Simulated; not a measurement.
# Br10Ta2, r2SCAN: a self-consistent calculation at fixed positions

Program: an electronic-structure code (development build), plane waves with its own PAW datasets. The cell is a known structure type with other elements put in, at an estimated volume. It was generated, and needn't be a real material.

## Input

Lengths are in Å, energies in eV and positions fractional. Keys for the starting density, mixing and convergence are left out.

```yaml
crystal:
  lattice:
    - [6.873118, 0.0, 0.0]
    - [-3.053508, 8.832948, 0.0]
    - [-2.786107, -1.071631, 5.567407]
  atoms:
    - { symbol: Br, position: [0.38835, 0.14923, 0.87292] }
    - { symbol: Br, position: [0.61165, 0.85077, 0.12708] }
    - { symbol: Br, position: [0.18661, 0.44153, 0.92188] }
    - { symbol: Br, position: [0.81339, 0.55847, 0.07812] }
    - { symbol: Br, position: [0.00512, 0.25115, 0.3154] }
    - { symbol: Br, position: [0.99488, 0.74885, 0.6846] }
    - { symbol: Ta, position: [0.22431, 0.22421, 0.10658] }
    - { symbol: Ta, position: [0.77569, 0.77579, 0.89342] }
    - { symbol: Br, position: [0.18927, 0.95452, 0.24832] }
    - { symbol: Br, position: [0.81073, 0.04548, 0.75168] }
    - { symbol: Br, position: [0.59212, 0.33643, 0.46177] }
    - { symbol: Br, position: [0.40788, 0.66357, 0.53823] }
kpoints:
  mp_grid: { grid: [3, 2, 3], shift: [0.0, 0.5, 0.0] }
magnetization:
  spin_polarized: false
scf:
  occupations: { method: fermi_dirac }
  lower_state_search: "off"
hamiltonian:
  pseudopotentials: { kind: paw }
  xc: r2scan
basis:
  ecutwfc: 500
```

## Result

- Free energy: -47829.6797 eV per cell, -3985.8066 eV per atom (its zero depends on the PAW datasets)
- Energy extrapolated to zero smearing: -47829.6797 eV per cell
- Valence electrons: 96
- k-points at the start of the run: 9
- Spin: not polarised

Electrons near each atom are the smooth valence density's integral over a sphere (radii in Å: Br 1.40, Ta 1.40). The spheres may overlap, only waves up to 11 Å⁻¹ are summed, and the values aren't ionic charges.

| Atom | Electrons |
|---|---|
| Br 1 | 6.16 |
| Br 2 | 6.16 |
| Br 3 | 6.16 |
| Br 4 | 6.16 |
| Br 5 | 6.15 |
| Br 6 | 6.15 |
| Ta 7 | 11.19 |
| Ta 8 | 11.19 |
| Br 9 | 6.18 |
| Br 10 | 6.18 |
| Br 11 | 6.16 |
| Br 12 | 6.16 |

Long-wave Fourier components of the smooth valence density, as the integral over the cell of the density times exp(-iG·r), in electrons:

| h k l | d, Å | Re | Im |
|---|---|---|---|
| 0 1 0 | 8.674 | 4.97 | 0.00 |
| 1 -1 0 | 5.891 | 22.3 | 0.00 |
| 1 0 0 | 5.726 | 5.03 | 0.00 |
| 0 0 1 | 5.567 | 18.3 | 0.00 |
| 1 0 -1 | 5.494 | 16.4 | 0.00 |
| 0 1 -1 | 5.149 | 16.6 | 0.00 |
| 1 -1 -1 | 5.046 | 16.1 | 0.00 |
| 0 2 0 | 4.337 | -18.6 | 0.00 |
| 0 1 1 | 4.328 | -8.56 | 0.00 |
| 1 1 -1 | 4.320 | -10.0 | 0.00 |
| 1 -2 0 | 4.315 | 4.56 | 0.00 |
| 1 1 0 | 4.125 | -17.9 | 0.00 |
| 0 2 -1 | 3.786 | -7.39 | 0.00 |
| 1 -2 -1 | 3.727 | -8.67 | 0.00 |

This state isn't known to be the ground state.
